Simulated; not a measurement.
# Mn4S4, r2SCAN: a self-consistent calculation at fixed positions

Program: an electronic-structure code (development build), plane waves with its own PAW datasets. The cell is strained, with displaced atoms. It was generated, and needn't be a real material.

## Input

Lengths are in Å, energies in eV and positions fractional. Keys for the starting density, mixing and convergence are left out.

```yaml
crystal:
  lattice:
    - [-2.5395, 0.009044, 2.549434]
    - [2.521795, -5.102399, 2.513641]
    - [2.591017, 5.18971, 2.61904]
  atoms:
    - { symbol: Mn, position: [0.027584, 0.989554, 0.013271], spin: 4.5 }
    - { symbol: Mn, position: [0.948863, 0.513551, 0.514594], spin: -4.5 }
    - { symbol: Mn, position: [0.5416, 0.971795, 0.504674], spin: 4.5 }
    - { symbol: Mn, position: [0.549579, 0.500282, 0.019], spin: -4.5 }
    - { symbol: S, position: [0.044579, 0.267385, 0.753116] }
    - { symbol: S, position: [0.005225, 0.733046, 0.204605] }
    - { symbol: S, position: [0.506169, 0.264182, 0.252071] }
    - { symbol: S, position: [0.449855, 0.718474, 0.73041] }
kpoints:
  mp_grid: { grid: [5, 3, 3], shift: [0.0, 0.0, 0.0] }
magnetization:
  spin_polarized: true
scf:
  occupations: { method: gaussian, width: 0.0243 }
hamiltonian:
  pseudopotentials: { kind: paw }
  xc: r2scan
basis:
  ecutwfc: 500
```

## Result

- Free energy: -19246.9198 eV per cell, -2405.8650 eV per atom (its zero depends on the PAW datasets)
- Energy extrapolated to zero smearing: -19246.9198 eV per cell
- Valence electrons: 84
- k-points at the start of the run: 23
- Spin: collinear
- Total spin moment of the cell: about 0.0 μB

Electrons near each atom are the smooth valence density's integral over a sphere (radii in Å: Mn 1.40, S 1.32). The spheres may overlap, only waves up to 11 Å⁻¹ are summed, and the values aren't ionic charges. The spin moments are the program's own, from other spheres that don't overlap.

| Atom | Electrons | Spin moment, μB |
|---|---|---|
| Mn 1 | 14.03 | 4.08 |
| Mn 2 | 14.19 | -4.08 |
| Mn 3 | 13.86 | 4.24 |
| Mn 4 | 14.28 | -3.98 |
| S 5 | 5.47 | -0.02 |
| S 6 | 5.65 | -0.01 |
| S 7 | 5.51 | -0.01 |
| S 8 | 5.60 | -0.01 |

Long-wave Fourier components of the smooth valence density, as its integral over the cell times exp(-iG·r), in electrons:

| h k l | d, Å | Re | Im |
|---|---|---|---|
| 0 0 1 | 5.991 | 0.75 | -0.91 |
| 0 1 0 | 5.857 | -2.68 | 4.23 |
| 0 1 -1 | 5.145 | 0.29 | -0.93 |
| 0 1 1 | 3.622 | -0.06 | -2.37 |
| 1 0 0 | 3.598 | 0.23 | 6.05 |
| 0 1 -2 | 3.129 | -1.36 | 1.68 |
| 1 0 1 | 3.093 | 3.35 | -3.46 |
| 1 0 -1 | 3.077 | 0.27 | -5.63 |
| 0 2 -1 | 3.071 | -0.38 | 0.25 |
| 1 1 0 | 3.066 | 0.24 | -5.42 |
| 1 -1 0 | 3.066 | 0.98 | -5.43 |
| 0 0 2 | 2.995 | 30.4 | -8.71 |
| 1 -1 1 | 2.956 | 27.6 | -9.67 |
| 1 1 -1 | 2.942 | 30.1 | 1.34 |

This state isn't known to be the ground state.
